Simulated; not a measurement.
# Cs4Si4Mg4, PBE: a self-consistent calculation at fixed positions

Program: an electronic-structure code (development build), plane waves with its own PAW datasets. The cell is a known structure type with other elements put in, then strained and with its atoms displaced. It was generated, and needn't be a real material.

## Input

Lengths are in Å, energies in eV and positions fractional. Keys for the starting density, mixing and convergence are left out.

```yaml
crystal:
  lattice:
    - [8.409281, -0.071044, 0.104014]
    - [-0.042105, 4.644636, -0.048812]
    - [0.11591, -0.091779, 9.429861]
  atoms:
    - { symbol: Cs, position: [0.016336, 0.322139, 0.65827] }
    - { symbol: Cs, position: [0.498769, 0.765213, 0.17066] }
    - { symbol: Cs, position: [0.537143, 0.270415, 0.787448] }
    - { symbol: Cs, position: [0.966588, 0.792649, 0.351339] }
    - { symbol: Si, position: [0.246082, 0.231757, 0.367263] }
    - { symbol: Si, position: [0.250478, 0.768444, 0.913209] }
    - { symbol: Si, position: [0.851338, 0.199575, 0.103037] }
    - { symbol: Si, position: [0.699001, 0.758917, 0.639617] }
    - { symbol: Mg, position: [0.153905, 0.251772, 0.006659] }
    - { symbol: Mg, position: [0.350033, 0.800054, 0.565776] }
    - { symbol: Mg, position: [0.592543, 0.220127, 0.410392] }
    - { symbol: Mg, position: [0.850848, 0.745114, 0.905476] }
kpoints:
  mp_grid: { grid: [2, 4, 2], shift: [0.5, 0.5, 0.0] }
magnetization:
  spin_polarized: false
scf:
  occupations: { method: gaussian, width: 0.0413 }
  lower_state_search: "off"
hamiltonian:
  pseudopotentials: { kind: paw }
  xc: pbe
basis:
  ecutwfc: 420
```

## Result

- Free energy: -32915.3091 eV per cell, -2742.9424 eV per atom (its zero depends on the PAW datasets)
- Energy extrapolated to zero smearing: -32915.3019 eV per cell
- Valence electrons: 92
- k-points at the start of the run: 8
- Spin: not polarised

Electrons near each atom are the smooth valence density's integral over a sphere (radii in Å: Cs 1.40, Si 1.40, Mg 1.40). The spheres may overlap, only waves up to 11 Å⁻¹ are summed, and the values aren't ionic charges.

| Atom | Electrons |
|---|---|
| Cs 1 | 6.73 |
| Cs 2 | 6.73 |
| Cs 3 | 6.76 |
| Cs 4 | 6.74 |
| Si 5 | 2.95 |
| Si 6 | 3.05 |
| Si 7 | 2.96 |
| Si 8 | 3.02 |
| Mg 9 | 8.97 |
| Mg 10 | 8.78 |
| Mg 11 | 8.77 |
| Mg 12 | 8.81 |

Long-wave Fourier components of the smooth valence density, as its integral over the cell times exp(-iG·r), in electrons:

| h k l | d, Å | Re | Im |
|---|---|---|---|
| 0 0 1 | 9.426 | -1.48 | 4.48 |
| 1 0 0 | 8.406 | -1.42 | -1.01 |
| 1 0 1 | 6.351 | 10.2 | 3.01 |
| 1 0 -1 | 6.199 | 10.5 | -2.02 |
| 0 0 2 | 4.713 | 10.1 | 6.44 |
| 0 1 0 | 4.643 | 4.16 | 0.19 |
| 2 0 0 | 4.203 | 7.39 | -0.01 |
| 0 1 -1 | 4.199 | -1.66 | 3.54 |
| 1 0 2 | 4.154 | -5.24 | -5.46 |
| 0 1 1 | 4.133 | -4.08 | -4.73 |
| 1 -1 0 | 4.094 | -0.09 | -1.29 |
| 1 0 -2 | 4.069 | 13.7 | -11.3 |
| 1 1 0 | 4.035 | -6.39 | -0.37 |
| 2 0 1 | 3.874 | -11.8 | -4.63 |

This state isn't known to be the ground state.
